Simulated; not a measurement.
# Sr2F2Cl2, PBEsol: a self-consistent calculation at fixed positions

Program: an electronic-structure code (development build), plane waves with its own PAW datasets. The cell is strained, with displaced atoms. It was generated, and needn't be a real material.

## Input

Lengths are in Å, energies in eV and positions fractional. Keys for the starting density, mixing and convergence are left out.

```yaml
crystal:
  lattice:
    - [4.226817, -0.073949, 0.01182]
    - [-0.073949, 4.149281, 0.086226]
    - [0.019933, 0.145412, 7.309223]
  atoms:
    - { symbol: Sr, position: [0.264515, 0.236015, 0.188946] }
    - { symbol: Sr, position: [0.768666, 0.738224, 0.803643] }
    - { symbol: F, position: [0.736023, 0.286818, 0.02222] }
    - { symbol: F, position: [0.258899, 0.738948, 0.981189] }
    - { symbol: Cl, position: [0.193997, 0.22921, 0.682986] }
    - { symbol: Cl, position: [0.774373, 0.741155, 0.33655] }
kpoints:
  mp_grid: { grid: [4, 4, 3], shift: [0.5, 0.5, 0.0] }
magnetization:
  spin_polarized: false
scf:
  occupations: { method: fermi_dirac, width: 0.0884 }
  lower_state_search: "off"
hamiltonian:
  pseudopotentials: { kind: paw }
  xc: pbesol
basis:
  ecutwfc: 420
```

## Result

- Free energy: -10720.4988 eV per cell, -1786.7498 eV per atom (its zero depends on the PAW datasets)
- Energy extrapolated to zero smearing: -10720.4988 eV per cell
- Valence electrons: 48
- k-points at the start of the run: 24
- Spin: not polarised

Electrons near each atom are the smooth valence density's integral over a sphere (radii in Å: Sr 1.40, F 0.96, Cl 1.28). The spheres may overlap, only waves up to 11 Å⁻¹ are summed, and the values aren't ionic charges.

| Atom | Electrons |
|---|---|
| Sr 1 | 8.01 |
| Sr 2 | 8.03 |
| F 3 | 6.71 |
| F 4 | 6.70 |
| Cl 5 | 6.24 |
| Cl 6 | 6.21 |

Long-wave Fourier components of the smooth valence density, as its integral over the cell times exp(-iG·r), in electrons:

| h k l | d, Å | Re | Im |
|---|---|---|---|
| 0 0 1 | 7.304 | 13.6 | 0.35 |
| 1 0 0 | 4.225 | 1.82 | 0.23 |
| 0 1 0 | 4.145 | -1.42 | 0.20 |
| 0 1 1 | 3.670 | -6.09 | -0.55 |
| 1 0 1 | 3.668 | -3.19 | 1.13 |
| 0 0 2 | 3.652 | -1.88 | -0.02 |
| 1 0 -1 | 3.647 | -0.52 | -2.84 |
| 0 1 -1 | 3.543 | 2.30 | -0.60 |
| 1 -1 0 | 3.013 | 5.37 | -2.71 |
| 1 1 0 | 2.908 | -4.44 | -1.75 |
| 1 -1 -1 | 2.810 | -8.72 | -1.84 |
| 0 1 2 | 2.797 | -15.2 | -0.13 |
| 1 0 2 | 2.772 | -9.59 | 0.43 |
| 1 -1 1 | 2.761 | -11.5 | -1.17 |

This state isn't known to be the ground state.
